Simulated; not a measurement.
# SnAuCd2Se4, a composed functional: a self-consistent calculation at fixed positions

Program: an electronic-structure code (development build), plane waves with its own PAW datasets. The cell is a known structure type with other elements put in, at an estimated volume, with no exact symmetry. It was generated, and needn't be a real material.

## Input

Lengths are in Å, energies in eV and positions fractional. Keys for the starting density, mixing and convergence are left out.

```yaml
crystal:
  lattice:
    - [-3.59471069, 3.73383284, 3.25312101]
    - [3.75435485, -3.87067555, 3.5973202]
    - [3.68428217, 3.96024604, -3.41198502]
  atoms:
    - { symbol: Sn, position: [0.500295, 0.492779, 0.006262] }
    - { symbol: Au, position: [0.002216, 0.002292, 0.998365] }
    - { symbol: Cd, position: [0.493737, 0.999978, 0.480443] }
    - { symbol: Cd, position: [0.000617, 0.511451, 0.511994] }
    - { symbol: Se, position: [0.561337, 0.550633, 0.643612] }
    - { symbol: Se, position: [0.425729, 0.086519, 0.985915] }
    - { symbol: Se, position: [0.898292, 0.894194, 0.329685] }
    - { symbol: Se, position: [0.106519, 0.418208, 0.016751] }
kpoints:
  mp_grid: { grid: [4, 4, 4], shift: [0.5, 0.0, 0.5] }
magnetization:
  spin_polarized: false
scf:
  occupations: { method: methfessel_paxton, width: 0.0325 }
  lower_state_search: "off"
hamiltonian:
  pseudopotentials: { kind: paw }
  xc: { exchange: b88, correlation: none }
basis:
  ecutwfc: 420
```

## Result

- Free energy: -57173.4468 eV per cell, -7146.6808 eV per atom (its zero depends on the PAW datasets)
- Energy extrapolated to zero smearing: -57173.4467 eV per cell
- Valence electrons: 137
- k-points at the start of the run: 32
- Spin: not polarised

Electrons near each atom are the smooth valence density's integral over a sphere (radii in Å: Sn 1.40, Au 1.40, Cd 1.40, Se 1.40). The spheres may overlap, only waves up to 11 Å⁻¹ are summed, and the values aren't ionic charges.

| Atom | Electrons |
|---|---|
| Sn 1 | 12.64 |
| Au 2 | 17.96 |
| Cd 3 | 18.52 |
| Cd 4 | 18.53 |
| Se 5 | 14.99 |
| Se 6 | 15.13 |
| Se 7 | 15.10 |
| Se 8 | 15.26 |

Long-wave Fourier components of the smooth valence density, as its integral over the cell times exp(-iG·r), in electrons:

| h k l | d, Å | Re | Im |
|---|---|---|---|
| 0 0 1 | 5.411 | 5.49 | -2.62 |
| 1 -1 0 | 5.277 | 8.04 | -2.55 |
| 0 1 -1 | 5.219 | 3.66 | -2.31 |
| 0 1 0 | 5.160 | 2.33 | -0.60 |
| 1 0 0 | 5.008 | 1.57 | -2.28 |
| 1 0 -1 | 4.914 | 3.02 | -3.30 |
| 1 -1 1 | 3.844 | 31.8 | 2.05 |
| 1 -1 -1 | 3.715 | 26.2 | 3.54 |
| 1 1 -1 | 3.420 | 4.40 | -3.49 |
| 1 -2 1 | 3.103 | 0.36 | -30.1 |
| 0 1 -2 | 3.098 | 3.50 | -42.7 |
| 1 0 1 | 3.062 | 6.64 | -31.5 |
| 0 1 1 | 3.061 | 8.98 | -34.3 |
| 1 -2 0 | 3.056 | -0.17 | -29.4 |

This state isn't known to be the ground state.
